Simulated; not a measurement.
# Si2S4, a composed functional: a self-consistent calculation at fixed positions

Program: an electronic-structure code (development build), plane waves with its own PAW datasets. The cell is strained, with displaced atoms. It was generated, and needn't be a real material.

## Input

Lengths are in Å, energies in eV and positions fractional. Keys for the starting density, mixing and convergence are left out.

```yaml
crystal:
  lattice:
    - [-0.034472, -0.093948, 5.400292]
    - [4.858075, -2.877614, 2.718279]
    - [4.86126, 2.82462, -2.777827]
  atoms:
    - { symbol: Si, position: [0.255309, 0.00204, 0.025511] }
    - { symbol: Si, position: [0.730464, 0.000544, 0.996799] }
    - { symbol: S, position: [0.20159, 0.909437, 0.311867] }
    - { symbol: S, position: [0.796435, 0.119238, 0.667159] }
    - { symbol: S, position: [0.2878, 0.324481, 0.911801] }
    - { symbol: S, position: [0.714959, 0.678139, 0.097112] }
kpoints:
  mp_grid: { grid: [5, 4, 4], shift: [0.5, 0.5, 0.0] }
magnetization:
  spin_polarized: false
scf:
  occupations: { method: fermi_dirac }
  lower_state_search: "off"
hamiltonian:
  pseudopotentials: { kind: paw }
  xc: { exchange: { b88: 0.43, slater: 0.57 }, correlation: lyp }
basis:
  ecutwfc: 420
```

## Result

- Free energy: -4737.6823 eV per cell, -789.6137 eV per atom (its zero depends on the PAW datasets)
- Energy extrapolated to zero smearing: -4737.6823 eV per cell
- Valence electrons: 32
- k-points at the start of the run: 40
- Spin: not polarised

Electrons near each atom are the smooth valence density's integral over a sphere (radii in Å: Si 1.40, S 1.32). The spheres may overlap, only waves up to 11 Å⁻¹ are summed, and the values aren't ionic charges.

| Atom | Electrons |
|---|---|
| Si 1 | 4.48 |
| Si 2 | 4.27 |
| S 3 | 5.65 |
| S 4 | 5.41 |
| S 5 | 5.53 |
| S 6 | 5.51 |

Long-wave Fourier components of the smooth valence density, as its integral over the cell times exp(-iG·r), in electrons:

| h k l | d, Å | Re | Im |
|---|---|---|---|
| 0 1 0 | 4.880 | 7.72 | -0.65 |
| 0 1 1 | 4.859 | 7.57 | -0.42 |
| 0 0 1 | 4.832 | 8.04 | -0.73 |
| 1 0 -1 | 4.745 | 0.10 | -0.52 |
| 1 1 0 | 4.693 | 0.05 | -0.49 |
| 1 1 -1 | 3.957 | -1.03 | -0.24 |
| 1 0 0 | 3.823 | 0.23 | 0.01 |
| 1 0 -2 | 3.070 | -10.3 | 0.43 |
| 1 2 0 | 3.066 | 10.1 | -1.10 |
| 1 -1 -1 | 3.029 | 10.3 | 0.27 |
| 1 1 1 | 2.980 | -9.95 | 0.31 |
| 0 2 1 | 2.819 | 0.61 | -0.38 |
| 0 1 -1 | 2.803 | -6.04 | 0.64 |
| 1 -1 -2 | 2.793 | 0.53 | 0.30 |

This state isn't known to be the ground state.
